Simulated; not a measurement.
# Pb2P2S2, PBE: a self-consistent calculation at fixed positions

Program: an electronic-structure code (development build), plane waves with its own PAW datasets. The cell is a known structure type with other elements put in, then strained and with its atoms displaced. It was generated, and needn't be a real material.

## Input

Lengths are in Å, energies in eV and positions fractional. Keys for the starting density, mixing and convergence are left out.

```yaml
crystal:
  lattice:
    - [-0.060928, 0.057707, 5.081965]
    - [3.778537, -0.002102, -0.044332]
    - [1.9161, 6.417675, -2.490602]
  atoms:
    - { symbol: Pb, position: [0.614938, 0.883684, 0.249247] }
    - { symbol: Pb, position: [0.370781, 0.13022, 0.736276] }
    - { symbol: P, position: [0.258948, 0.502774, 0.019067] }
    - { symbol: P, position: [0.789652, 0.479474, 0.980534] }
    - { symbol: S, position: [0.182408, 0.747641, 0.441688] }
    - { symbol: S, position: [0.785952, 0.204254, 0.569298] }
kpoints:
  mp_grid: { grid: [4, 5, 3], shift: [0.5, 0.0, 0.0] }
magnetization:
  spin_polarized: false
scf:
  occupations: { method: fermi_dirac }
  lower_state_search: "off"
hamiltonian:
  pseudopotentials: { kind: paw }
  xc: pbe
basis:
  ecutwfc: 420
```

## Result

- Free energy: -27125.8518 eV per cell, -4520.9753 eV per atom (its zero depends on the PAW datasets)
- Energy extrapolated to zero smearing: -27125.7868 eV per cell
- Valence electrons: 50
- k-points at the start of the run: 30
- Spin: not polarised

Electrons near each atom are the smooth valence density's integral over a sphere (radii in Å: Pb 1.40, P 1.39, S 1.32). The spheres may overlap, only waves up to 11 Å⁻¹ are summed, and the values aren't ionic charges.

| Atom | Electrons |
|---|---|
| Pb 1 | 12.04 |
| Pb 2 | 12.06 |
| P 3 | 4.45 |
| P 4 | 4.33 |
| S 5 | 5.26 |
| S 6 | 5.23 |

Long-wave Fourier components of the smooth valence density, as its integral over the cell times exp(-iG·r), in electrons:

| h k l | d, Å | Re | Im |
|---|---|---|---|
| 0 0 1 | 6.446 | -2.34 | 0.29 |
| 1 0 0 | 4.763 | -11.7 | -0.50 |
| 1 0 -1 | 4.690 | -11.8 | -0.12 |
| 0 1 0 | 3.626 | 8.70 | -0.67 |
| 0 1 1 | 3.625 | 8.84 | -0.04 |
| 1 0 1 | 3.318 | 7.58 | 0.81 |
| 1 0 -2 | 3.245 | 11.0 | -1.22 |
| 0 0 2 | 3.223 | -7.88 | -1.72 |
| 1 -1 -1 | 3.066 | -10.8 | -0.51 |
| 1 1 0 | 2.998 | -9.94 | 1.29 |
| 0 1 -1 | 2.838 | -15.5 | 0.27 |
| 0 1 2 | 2.836 | -16.5 | -0.91 |
| 1 -1 0 | 2.784 | -4.95 | 0.27 |
| 1 -1 -2 | 2.754 | -3.75 | 0.17 |

This state isn't known to be the ground state.
